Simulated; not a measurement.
# Rh2O6Bi2, r2SCAN: a self-consistent calculation at fixed positions

Program: an electronic-structure code (development build), plane waves with its own PAW datasets. The cell is a known structure type with other elements put in, at an estimated volume. It was generated, and needn't be a real material.

## Input

Lengths are in Å, energies in eV and positions fractional. Keys for the starting density, mixing and convergence are left out.

```yaml
crystal:
  lattice:
    - [4.12725868, 0.0, 0.0]
    - [0.0, 4.12725868, 0.0]
    - [0.0, 0.0, 8.25451736]
  atoms:
    - { symbol: Rh, position: [0.0, 0.0, 0.0], spin: 4.0 }
    - { symbol: Rh, position: [0.0, 0.0, 0.5], spin: 4.0 }
    - { symbol: O, position: [0.5, 0.0, 0.0] }
    - { symbol: O, position: [0.5, 0.0, 0.5] }
    - { symbol: O, position: [0.0, 0.5, 0.0] }
    - { symbol: O, position: [0.0, 0.5, 0.5] }
    - { symbol: O, position: [0.0, 0.0, 0.25] }
    - { symbol: O, position: [0.0, 0.0, 0.75] }
    - { symbol: Bi, position: [0.5, 0.5, 0.25] }
    - { symbol: Bi, position: [0.5, 0.5, 0.75] }
kpoints:
  mp_grid: { grid: [4, 4, 2], shift: [0.0, 0.0, 0.0] }
magnetization:
  spin_polarized: true
scf:
  occupations: { method: fermi_dirac, width: 0.0102 }
hamiltonian:
  pseudopotentials: { kind: paw }
  xc: r2scan
basis:
  ecutwfc: 500
```

## Result

- Free energy: -41054.6939 eV per cell, -4105.4694 eV per atom (its zero depends on the PAW datasets)
- Energy extrapolated to zero smearing: -41054.6929 eV per cell
- Valence electrons: 100
- k-points at the start of the run: 12
- Spin: collinear, with every site's spin moment under 0.01 μB

Electrons near each atom are the smooth valence density's integral over a sphere (radii in Å: Rh 1.40, O 0.95, Bi 1.40). The spheres may overlap, only waves up to 11 Å⁻¹ are summed, and the values aren't ionic charges.

| Atom | Electrons |
|---|---|
| Rh 1 | 16.42 |
| Rh 2 | 16.42 |
| O 3 | 5.58 |
| O 4 | 5.58 |
| O 5 | 5.58 |
| O 6 | 5.58 |
| O 7 | 5.58 |
| O 8 | 5.58 |
| Bi 9 | 12.28 |
| Bi 10 | 12.28 |

Long-wave Fourier components of the smooth valence density, as its integral over the cell times exp(-iG·r), in electrons:

| h k l | d, Å | Re | Im |
|---|---|---|---|
| 0 0 2 | 4.127 | 16.0 | 0.00 |
| 0 1 0 | 4.127 | 16.0 | 0.00 |
| 1 0 0 | 4.127 | 16.0 | 0.00 |
| 0 1 2 | 2.918 | 26.9 | 0.00 |
| 0 1 -2 | 2.918 | 26.9 | 0.00 |
| 1 0 2 | 2.918 | 26.9 | 0.00 |
| 1 0 -2 | 2.918 | 26.9 | 0.00 |
| 1 1 0 | 2.918 | 26.9 | 0.00 |
| 1 -1 0 | 2.918 | 26.9 | 0.00 |
| 1 1 2 | 2.383 | -17.0 | 0.00 |
| 1 1 -2 | 2.383 | -17.0 | 0.00 |
| 1 -1 2 | 2.383 | -17.0 | 0.00 |
| 1 -1 -2 | 2.383 | -17.0 | 0.00 |
| 0 0 4 | 2.064 | 42.0 | 0.00 |

This state isn't known to be the ground state.
